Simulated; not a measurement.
# Ge2, a composed functional: a self-consistent calculation at fixed positions

Program: an electronic-structure code (development build), plane waves with its own PAW datasets. The system is an isolated atom, molecule or cluster in a periodic box.

## Input

Lengths are in Å, energies in eV and positions fractional. Keys for the starting density, mixing and convergence are left out.

```yaml
crystal:
  lattice:
    - [10.498519, 0.0, 0.0]
    - [0.0, 9.784849, 0.0]
    - [0.0, 0.0, 12.06524]
  atoms:
    - { symbol: Ge, position: [0.448885, 0.550565, 0.835909] }
    - { symbol: Ge, position: [0.410865, 0.414921, 0.711418] }
kpoints:
  mp_grid: { grid: [1, 1, 1], shift: [0.0, 0.0, 0.0] }
magnetization:
  spin_polarized: false
scf:
  occupations: { method: fermi_dirac, width: 0.0185 }
  lower_state_search: "off"
hamiltonian:
  pseudopotentials: { kind: paw }
  xc: { exchange: { slater: 0.34, b88: 0.66 }, correlation: lda }
basis:
  ecutwfc: 420
```

## Result

- Free energy: -8591.8543 eV per cell, -4295.9271 eV per atom (its zero depends on the PAW datasets)
- Energy extrapolated to zero smearing: -8591.8244 eV per cell
- Valence electrons: 28
- k-points at the start of the run: 1
- Spin: not polarised

Electrons near each atom are the smooth valence density's integral over a sphere (radii in Å: Ge 1.40). The spheres may overlap, only waves up to 11 Å⁻¹ are summed, and the values aren't ionic charges.

| Atom | Electrons |
|---|---|
| Ge 1 | 12.90 |
| Ge 2 | 12.90 |

Long-wave Fourier components of the smooth valence density, as its integral over the cell times exp(-iG·r), in electrons:

| h k l | d, Å | Re | Im |
|---|---|---|---|
| 0 0 1 | 12.065 | 3.72 | 24.9 |
| 1 0 0 | 10.498 | -24.1 | -11.4 |
| 0 1 0 | 9.785 | -24.2 | -2.64 |
| 1 0 1 | 7.920 | 6.57 | -21.9 |
| 1 0 -1 | 7.920 | -14.0 | 20.9 |
| 0 1 1 | 7.600 | -0.72 | -17.9 |
| 0 1 -1 | 7.600 | -6.59 | 25.1 |
| 1 1 0 | 7.158 | 18.8 | 11.5 |
| 1 -1 0 | 7.158 | 23.2 | 8.00 |
| 1 1 1 | 6.156 | -5.86 | 13.8 |
| 1 1 -1 | 6.156 | 15.9 | -18.9 |
| 1 -1 1 | 6.156 | -4.54 | 24.5 |
| 1 -1 -1 | 6.156 | 8.92 | -17.1 |
| 0 0 2 | 6.033 | -17.0 | 5.22 |

This state isn't known to be the ground state.
